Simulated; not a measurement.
# Pb2Dy2Au2, PBE: a self-consistent calculation at fixed positions

Program: an electronic-structure code (development build), plane waves with its own PAW datasets. The cell is a slab in vacuum. It was generated, and needn't be a real material.

## Input

Lengths are in Å, energies in eV and positions fractional. Keys for the starting density, mixing and convergence are left out.

```yaml
crystal:
  lattice:
    - [4.707719, 0.0, 0.0]
    - [2.3532, 4.113221, 0.0]
    - [0.0, 0.0, 16.079777]
  atoms:
    - { symbol: Pb, position: [0.158108, 0.062591, 0.046354], spin: 0.0 }
    - { symbol: Pb, position: [0.461794, 0.444738, 0.304838], spin: 0.0 }
    - { symbol: Dy, position: [0.80299, 0.742822, 0.172619], spin: 5.0 }
    - { symbol: Dy, position: [0.087541, 0.128408, 0.423294], spin: -5.0 }
    - { symbol: Au, position: [0.417097, 0.428005, 0.113428], spin: 0.0 }
    - { symbol: Au, position: [0.728315, 0.739575, 0.369753], spin: 0.0 }
kpoints:
  mp_grid: { grid: [5, 5, 1], shift: [0.0, 0.5, 0.0] }
magnetization:
  spin_polarized: true
scf:
  occupations: { method: cold, width: 0.0186 }
hamiltonian:
  pseudopotentials: { kind: paw }
  xc: pbe
basis:
  ecutwfc: 420
```

## Result

- Free energy: -71322.7578 eV per cell, -11887.1263 eV per atom (its zero depends on the PAW datasets)
- Energy extrapolated to zero smearing: -71322.7579 eV per cell
- Valence electrons: 106
- k-points at the start of the run: 13
- Spin: collinear
- Total spin moment of the cell: about 0.3 μB

Electrons near each atom are the smooth valence density's integral over a sphere (radii in Å: Pb 1.40, Dy 1.40, Au 1.40). The spheres may overlap, only waves up to 11 Å⁻¹ are summed, and the values aren't ionic charges. The spin moments are the program's own, from other spheres that don't overlap.

| Atom | Electrons | Spin moment, μB |
|---|---|---|
| Pb 1 | 12.03 | 0.07 |
| Pb 2 | 12.21 | 0.00 |
| Dy 3 | 17.84 | 4.61 |
| Dy 4 | 17.87 | -4.51 |
| Au 5 | 17.97 | 0.03 |
| Au 6 | 18.08 | 0.00 |

Long-wave Fourier components of the smooth valence density, as the integral over the cell of the density times exp(-iG·r), in electrons:

| h k l | d, Å | Re | Im |
|---|---|---|---|
| 0 0 1 | 16.080 | 1.69 | -69.0 |
| 0 0 2 | 8.040 | 2.27 | 1.30 |
| 0 0 3 | 5.360 | 2.03 | -41.7 |
| 0 1 0 | 4.113 | -4.60 | 5.39 |
| 1 0 0 | 4.086 | -1.05 | 3.14 |
| 1 1 0 | 4.086 | -7.49 | -5.37 |
| 0 0 4 | 4.020 | -33.2 | 3.90 |
| 0 1 1 | 3.985 | 3.30 | 10.3 |
| 0 1 -1 | 3.985 | -17.4 | -11.4 |
| 1 0 1 | 3.960 | 1.18 | -2.02 |
| 1 0 -1 | 3.960 | -18.8 | -15.1 |
| 1 1 1 | 3.960 | 10.1 | 23.0 |
| 1 1 -1 | 3.960 | 0.36 | 6.81 |
| 0 1 2 | 3.662 | 18.5 | -6.05 |

A later search on this cell and these settings reached a state 1.5 meV per atom lower, so the state above isn't the ground state. An open f shell has many self-consistent states, and a run often ends in a higher one.
